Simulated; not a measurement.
# Sr4Si4N8, a composed functional: a self-consistent calculation at fixed positions

Program: an electronic-structure code (development build), plane waves with its own PAW datasets. The cell is strained, with displaced atoms. It was generated, and needn't be a real material.

## Input

Lengths are in Å, energies in eV and positions fractional. Keys for the starting density, mixing and convergence are left out.

```yaml
crystal:
  lattice:
    - [5.890518, -0.025745, 0.011011]
    - [-0.031379, 7.181756, -0.011671]
    - [-2.151253, 0.001364, 4.965993]
  atoms:
    - { symbol: Sr, position: [0.353907, 0.560278, 0.165252] }
    - { symbol: Sr, position: [0.62802, 0.107019, 0.299205] }
    - { symbol: Sr, position: [0.638311, 0.402205, 0.810577] }
    - { symbol: Sr, position: [0.316283, 0.93621, 0.648922] }
    - { symbol: Si, position: [0.097793, 0.120402, 0.015294] }
    - { symbol: Si, position: [0.932002, 0.64352, 0.479465] }
    - { symbol: Si, position: [0.922584, 0.838918, 0.951342] }
    - { symbol: Si, position: [0.098361, 0.359058, 0.548321] }
    - { symbol: "N", position: [0.24978, 0.602174, 0.573652] }
    - { symbol: "N", position: [0.751989, 0.074538, 0.923307] }
    - { symbol: "N", position: [0.790935, 0.403634, 0.381888] }
    - { symbol: "N", position: [0.212897, 0.902982, 0.108816] }
    - { symbol: "N", position: [0.231191, 0.232647, 0.364661] }
    - { symbol: "N", position: [0.826372, 0.733709, 0.120921] }
    - { symbol: "N", position: [0.793295, 0.791387, 0.617198] }
    - { symbol: "N", position: [0.260454, 0.262983, 0.894721] }
kpoints:
  mp_grid: { grid: [4, 3, 4], shift: [0.5, 0.5, 0.5] }
magnetization:
  spin_polarized: false
scf:
  occupations: { method: fermi_dirac, width: 0.0336 }
  lower_state_search: "off"
hamiltonian:
  pseudopotentials: { kind: paw }
  xc: { exchange: { pbe: 0.41, rpw86: 0.59 }, correlation: lda }
basis:
  ecutwfc: 420
```

## Result

- Free energy: -20223.3437 eV per cell, -1263.9590 eV per atom (its zero depends on the PAW datasets)
- Energy extrapolated to zero smearing: -20223.3437 eV per cell
- Valence electrons: 96
- k-points at the start of the run: 24
- Spin: not polarised

Electrons near each atom are the smooth valence density's integral over a sphere (radii in Å: Sr 1.40, Si 1.40, N 1.02). The spheres may overlap, only waves up to 11 Å⁻¹ are summed, and the values aren't ionic charges.

| Atom | Electrons |
|---|---|
| Sr 1 | 8.15 |
| Sr 2 | 8.26 |
| Sr 3 | 8.17 |
| Sr 4 | 8.19 |
| Si 5 | 5.46 |
| Si 6 | 5.36 |
| Si 7 | 7.00 |
| Si 8 | 5.36 |
| N 9 | 5.11 |
| N 10 | 5.02 |
| N 11 | 5.18 |
| N 12 | 5.34 |
| N 13 | 5.12 |
| N 14 | 5.33 |
| N 15 | 5.22 |
| N 16 | 5.19 |

Long-wave Fourier components of the smooth valence density, as the integral over the cell of the density times exp(-iG·r), in electrons:

| h k l | d, Å | Re | Im |
|---|---|---|---|
| 0 1 0 | 7.181 | 1.05 | -2.53 |
| 1 0 0 | 5.409 | -2.98 | -3.00 |
| 0 0 1 | 4.970 | 0.59 | -2.31 |
| 1 0 -1 | 4.703 | -0.23 | 2.27 |
| 1 -1 0 | 4.340 | 1.55 | -6.43 |
| 1 1 0 | 4.302 | 0.93 | 6.05 |
| 0 1 -1 | 4.093 | 6.02 | -2.09 |
| 0 1 1 | 4.081 | 3.81 | 0.08 |
| 1 -1 -1 | 3.943 | 5.91 | -2.46 |
| 1 1 -1 | 3.925 | 3.72 | 2.98 |
| 0 2 0 | 3.591 | 0.67 | 1.23 |
| 1 0 1 | 3.099 | -0.77 | 0.84 |
| 1 -2 0 | 3.005 | -6.64 | -4.55 |
| 1 2 0 | 2.979 | -9.12 | 0.52 |

This state isn't known to be the ground state.
